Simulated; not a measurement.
# Zn4P6Ca4Cu2, a composed functional: a self-consistent calculation at fixed positions

Program: an electronic-structure code (development build), plane waves with its own PAW datasets. The cell is strained, with displaced atoms. It was generated, and needn't be a real material.

## Input

Lengths are in Å, energies in eV and positions fractional. Keys for the starting density, mixing and convergence are left out.

```yaml
crystal:
  lattice:
    - [2.231321, 3.477377, 0.145974]
    - [-2.073371, 3.386185, 0.063497]
    - [0.437366, 0.641319, 21.912764]
  atoms:
    - { symbol: Zn, position: [0.333977, 0.331946, 0.541102] }
    - { symbol: Zn, position: [0.668824, 0.655899, 0.041512] }
    - { symbol: Zn, position: [0.339738, 0.342725, 0.960126] }
    - { symbol: Zn, position: [0.671284, 0.661834, 0.45573] }
    - { symbol: P, position: [0.308447, 0.359154, 0.749924] }
    - { symbol: P, position: [0.665754, 0.662536, 0.252557] }
    - { symbol: Ca, position: [0.024544, 0.009561, 0.655005] }
    - { symbol: Ca, position: [0.006864, 0.999732, 0.159025] }
    - { symbol: Ca, position: [0.006454, 0.988647, 0.842681] }
    - { symbol: Ca, position: [0.001543, 0.005678, 0.344073] }
    - { symbol: P, position: [0.336618, 0.314002, 0.076029] }
    - { symbol: P, position: [0.659563, 0.655106, 0.572367] }
    - { symbol: P, position: [0.334409, 0.337028, 0.422439] }
    - { symbol: P, position: [0.654821, 0.66481, 0.924515] }
    - { symbol: Cu, position: [0.316394, 0.331477, 0.248884] }
    - { symbol: Cu, position: [0.667048, 0.64868, 0.753076] }
kpoints:
  mp_grid: { grid: [5, 5, 1], shift: [0.0, 0.5, 0.5] }
magnetization:
  spin_polarized: false
scf:
  occupations: { method: gaussian, width: 0.2287 }
  lower_state_search: "off"
hamiltonian:
  pseudopotentials: { kind: paw }
  xc:
    exchange: { pbe: { weight: 1.0, kappa: 0.933, mu: 0.2486 } }
    correlation: { pbe: { weight: 1.0, beta: 0.0764 } }
basis:
  ecutwfc: 420
```

## Result

- Free energy: -38473.8325 eV per cell, -2404.6145 eV per atom (its zero depends on the PAW datasets)
- Energy extrapolated to zero smearing: -38473.8285 eV per cell
- Valence electrons: 156
- k-points at the start of the run: 13
- Spin: not polarised

Electrons near each atom are the smooth valence density's integral over a sphere (radii in Å: Zn 1.40, P 1.39, Ca 1.40, Cu 1.40). The spheres may overlap, only waves up to 11 Å⁻¹ are summed, and the values aren't ionic charges.

| Atom | Electrons |
|---|---|
| Zn 1 | 11.28 |
| Zn 2 | 11.27 |
| Zn 3 | 11.31 |
| Zn 4 | 11.26 |
| P 5 | 4.60 |
| P 6 | 4.57 |
| Ca 7 | 8.42 |
| Ca 8 | 8.44 |
| Ca 9 | 8.45 |
| Ca 10 | 8.44 |
| P 11 | 4.60 |
| P 12 | 4.60 |
| P 13 | 4.60 |
| P 14 | 4.61 |
| Cu 15 | 18.64 |
| Cu 16 | 18.66 |

Long-wave Fourier components of the smooth valence density, as its integral over the cell times exp(-iG·r), in electrons:

| h k l | d, Å | Re | Im |
|---|---|---|---|
| 0 0 1 | 21.872 | 0.20 | -0.60 |
| 0 0 2 | 10.936 | -10.1 | 1.01 |
| 0 0 3 | 7.291 | -0.91 | -0.34 |
| 0 0 4 | 5.468 | 36.3 | -0.96 |
| 0 0 5 | 4.374 | 4.19 | -0.12 |
| 1 0 0 | 3.713 | -14.9 | -2.31 |
| 1 0 1 | 3.700 | -19.2 | -0.79 |
| 0 0 6 | 3.645 | -22.4 | 0.70 |
| 1 0 -1 | 3.623 | 17.5 | 1.80 |
| 1 0 2 | 3.586 | -14.9 | 1.35 |
| 0 1 0 | 3.574 | -18.8 | -1.45 |
| 0 1 -1 | 3.527 | 17.4 | 2.66 |
| 0 1 1 | 3.527 | -19.0 | -1.14 |
| 1 0 -2 | 3.450 | -10.2 | 2.00 |

This state isn't known to be the ground state.
